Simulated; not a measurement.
# Li2Co2Si8, PBE: a self-consistent calculation at fixed positions

Program: an electronic-structure code (development build), plane waves with its own PAW datasets. The cell is a known structure type with other elements put in, at an estimated volume. It was generated, and needn't be a real material.

## Input

Lengths are in Å, energies in eV and positions fractional. Keys for the starting density, mixing and convergence are left out.

```yaml
crystal:
  lattice:
    - [6.00060076, 0.0, 0.0]
    - [0.0, 5.13651167, 0.0]
    - [-2.49867178, 0.0, 5.58141772]
  atoms:
    - { symbol: Li, position: [0.5, 0.5, 0.0] }
    - { symbol: Li, position: [0.5, 0.0, 0.5] }
    - { symbol: Co, position: [0.0, 0.0, 0.0], spin: 3.0 }
    - { symbol: Co, position: [0.0, 0.5, 0.5], spin: 3.0 }
    - { symbol: Si, position: [0.8532, 0.7948, 0.6684] }
    - { symbol: Si, position: [0.1468, 0.2948, 0.8316] }
    - { symbol: Si, position: [0.1468, 0.2052, 0.3316] }
    - { symbol: Si, position: [0.8532, 0.7052, 0.1684] }
    - { symbol: Si, position: [0.3246, 0.6853, 0.6213] }
    - { symbol: Si, position: [0.6754, 0.1853, 0.8787] }
    - { symbol: Si, position: [0.6754, 0.3147, 0.3787] }
    - { symbol: Si, position: [0.3246, 0.8147, 0.1213] }
kpoints:
  mp_grid: { grid: [4, 4, 3], shift: [0.5, 0.5, 0.5] }
magnetization:
  spin_polarized: true
scf:
  occupations: { method: fermi_dirac }
hamiltonian:
  pseudopotentials: { kind: paw }
  xc: pbe
basis:
  ecutwfc: 420
```

## Result

- Free energy: -15741.3970 eV per cell, -1311.7831 eV per atom (its zero depends on the PAW datasets)
- Energy extrapolated to zero smearing: -15741.3048 eV per cell
- Valence electrons: 72
- k-points at the start of the run: 12
- Spin: collinear, with every site's spin moment under 0.01 μB

Electrons near each atom are the smooth valence density's integral over a sphere (radii in Å: Li 1.40, Co 1.39, Si 1.40). The spheres may overlap, only waves up to 11 Å⁻¹ are summed, and the values aren't ionic charges.

| Atom | Electrons |
|---|---|
| Li 1 | 4.06 |
| Li 2 | 4.06 |
| Co 3 | 18.22 |
| Co 4 | 18.22 |
| Si 5 | 3.50 |
| Si 6 | 3.50 |
| Si 7 | 3.50 |
| Si 8 | 3.50 |
| Si 9 | 3.49 |
| Si 10 | 3.49 |
| Si 11 | 3.49 |
| Si 12 | 3.49 |

Long-wave Fourier components of the smooth valence density, as its integral over the cell times exp(-iG·r), in electrons:

| h k l | d, Å | Re | Im |
|---|---|---|---|
| 1 0 0 | 5.477 | 27.4 | 0.00 |
| 0 1 1 | 3.780 | 24.7 | 0.00 |
| 0 1 -1 | 3.780 | 24.7 | 0.00 |
| 1 1 0 | 3.747 | 0.39 | 0.00 |
| 1 -1 0 | 3.747 | -0.39 | 0.00 |
| 1 1 -1 | 3.613 | 33.5 | 0.00 |
| 1 -1 -1 | 3.613 | 33.5 | 0.00 |
| 1 0 -2 | 3.039 | 21.2 | 0.00 |
| 0 0 2 | 2.791 | 26.7 | 0.00 |
| 1 1 1 | 2.773 | 26.1 | 0.00 |
| 1 -1 1 | 2.773 | 26.1 | 0.00 |
| 2 0 0 | 2.738 | 25.3 | 0.00 |
| 1 1 -2 | 2.616 | 0.92 | 0.00 |
| 1 -1 -2 | 2.616 | -0.92 | 0.00 |

This state isn't known to be the ground state.
